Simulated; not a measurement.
# C8Ru6, PBE: a self-consistent calculation at fixed positions

Program: an electronic-structure code (development build), plane waves with its own PAW datasets. The cell is a known structure type with other elements put in, then strained and with its atoms displaced. It was generated, and needn't be a real material.

## Input

Lengths are in Å, energies in eV and positions fractional. Keys for the starting density, mixing and convergence are left out.

```yaml
crystal:
  lattice:
    - [1.525931, 2.604815, -0.007903]
    - [-1.410856, 2.538376, -0.005308]
    - [-0.055265, -1.764088, 19.488198]
  atoms:
    - { symbol: C, position: [0.692041, 0.682779, 0.041889] }
    - { symbol: C, position: [0.300626, 0.357312, 0.957185] }
    - { symbol: C, position: [0.024286, 0.034573, 0.097074] }
    - { symbol: C, position: [0.955921, 0.971605, 0.905721] }
    - { symbol: C, position: [0.790383, 0.751202, 0.245556] }
    - { symbol: C, position: [0.232518, 0.244729, 0.755632] }
    - { symbol: C, position: [0.470165, 0.448346, 0.387158] }
    - { symbol: C, position: [0.519853, 0.567089, 0.610506] }
    - { symbol: Ru, position: [0.407816, 0.3949, 0.185802] }
    - { symbol: Ru, position: [0.609181, 0.627538, 0.817746] }
    - { symbol: Ru, position: [0.135888, 0.092828, 0.318806] }
    - { symbol: Ru, position: [0.87012, 0.899355, 0.679496] }
    - { symbol: Ru, position: [0.822431, 0.82114, 0.450765] }
    - { symbol: Ru, position: [0.194382, 0.207065, 0.552785] }
kpoints:
  mp_grid: { grid: [7, 7, 1], shift: [0.0, 0.5, 0.0] }
magnetization:
  spin_polarized: false
scf:
  occupations: { method: fermi_dirac }
  lower_state_search: "off"
hamiltonian:
  pseudopotentials: { kind: paw }
  xc: pbe
basis:
  ecutwfc: 420
```

## Result

- Free energy: -37259.0742 eV per cell, -2661.3624 eV per atom (its zero depends on the PAW datasets)
- Energy extrapolated to zero smearing: -37258.8696 eV per cell
- Valence electrons: 128
- k-points at the start of the run: 25
- Spin: not polarised

Electrons near each atom are the smooth valence density's integral over a sphere (radii in Å: C 1.06, Ru 1.40). The spheres may overlap, only waves up to 11 Å⁻¹ are summed, and the values aren't ionic charges.

| Atom | Electrons |
|---|---|
| C 1 | 3.17 |
| C 2 | 3.22 |
| C 3 | 3.37 |
| C 4 | 3.42 |
| C 5 | 3.95 |
| C 6 | 3.87 |
| C 7 | 3.94 |
| C 8 | 4.05 |
| Ru 9 | 15.44 |
| Ru 10 | 15.39 |
| Ru 11 | 15.50 |
| Ru 12 | 15.44 |
| Ru 13 | 15.54 |
| Ru 14 | 15.72 |

Long-wave Fourier components of the smooth valence density, as its integral over the cell times exp(-iG·r), in electrons:

| h k l | d, Å | Re | Im |
|---|---|---|---|
| 0 0 1 | 19.484 | -22.3 | 0.04 |
| 0 0 2 | 9.742 | -12.6 | -0.23 |
| 0 0 3 | 6.495 | -9.43 | 2.05 |
| 0 0 4 | 4.871 | -0.78 | -0.40 |
| 0 0 5 | 3.897 | 4.14 | -1.24 |
| 0 0 6 | 3.247 | 15.3 | 0.20 |
| 0 0 7 | 2.783 | 3.27 | -0.40 |
| 1 0 0 | 2.596 | 3.55 | 0.19 |
| 1 0 -1 | 2.590 | 0.00 | 0.70 |
| 1 1 -1 | 2.568 | 5.78 | 1.00 |
| 1 1 0 | 2.559 | -5.64 | 1.82 |
| 1 0 1 | 2.557 | -22.7 | 1.15 |
| 1 0 -2 | 2.539 | 10.9 | -0.33 |
| 1 1 -2 | 2.533 | -22.2 | 1.76 |

This state isn't known to be the ground state.
